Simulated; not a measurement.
# Tb2O4, PBE: a self-consistent calculation at fixed positions

Program: an electronic-structure code (development build), plane waves with its own PAW datasets. The cell is a known structure type with other elements put in, at an estimated volume. It was generated, and needn't be a real material.

## Input

Lengths are in Å, energies in eV and positions fractional. Keys for the starting density, mixing and convergence are left out.

```yaml
crystal:
  lattice:
    - [2.5646212, 2.5646212, 0.0]
    - [-2.5646212, 2.5646212, 0.0]
    - [0.0, 0.0, 5.1292424]
  atoms:
    - { symbol: Tb, position: [0.0, 0.0, 0.0], spin: 7.0 }
    - { symbol: Tb, position: [0.5, 0.5, 0.5], spin: -7.0 }
    - { symbol: O, position: [0.5, 0.0, 0.25] }
    - { symbol: O, position: [0.0, 0.5, 0.75] }
    - { symbol: O, position: [0.5, 0.0, 0.75] }
    - { symbol: O, position: [0.0, 0.5, 0.25] }
kpoints:
  mp_grid: { grid: [5, 5, 4], shift: [0.0, 0.0, 0.0] }
magnetization:
  spin_polarized: true
scf:
  occupations: { method: fermi_dirac }
hamiltonian:
  pseudopotentials: { kind: paw }
  xc: pbe
basis:
  ecutwfc: 420
```

## Result

- Free energy: -22165.0525 eV per cell, -3694.1754 eV per atom (its zero depends on the PAW datasets)
- Energy extrapolated to zero smearing: -22165.0369 eV per cell
- Valence electrons: 62
- k-points at the start of the run: 18
- Spin: collinear
- Total spin moment of the cell: about 0.0 μB

Electrons near each atom are the smooth valence density's integral over a sphere (radii in Å: Tb 1.40, O 0.95). The spheres may overlap, only waves up to 11 Å⁻¹ are summed, and the values aren't ionic charges. The spin moments are the program's own, from other spheres that don't overlap.

| Atom | Electrons | Spin moment, μB |
|---|---|---|
| Tb 1 | 17.12 | 6.23 |
| Tb 2 | 17.12 | -6.23 |
| O 3 | 5.76 | 0.00 |
| O 4 | 5.76 | 0.00 |
| O 5 | 5.76 | 0.00 |
| O 6 | 5.76 | 0.00 |

Long-wave Fourier components of the smooth valence density, as its integral over the cell times exp(-iG·r), in electrons:

| h k l | d, Å | Re | Im |
|---|---|---|---|
| 0 1 1 | 2.961 | 22.7 | 0.00 |
| 0 1 -1 | 2.961 | 22.7 | 0.00 |
| 1 0 1 | 2.961 | 22.7 | 0.00 |
| 1 0 -1 | 2.961 | 22.7 | 0.00 |
| 0 0 2 | 2.565 | 3.78 | 0.00 |
| 1 1 0 | 2.565 | 3.79 | 0.00 |
| 1 -1 0 | 2.565 | 3.79 | 0.00 |
| 0 2 0 | 1.813 | 23.4 | 0.00 |
| 1 1 2 | 1.813 | 23.4 | 0.00 |
| 1 1 -2 | 1.813 | 23.4 | 0.00 |
| 1 -1 2 | 1.813 | 23.4 | 0.00 |
| 1 -1 -2 | 1.813 | 23.4 | 0.00 |
| 2 0 0 | 1.813 | 23.4 | 0.00 |
| 0 1 3 | 1.546 | 9.59 | 0.00 |

This state isn't known to be the ground state. An open f shell has many self-consistent states, and a run often ends in a higher one.
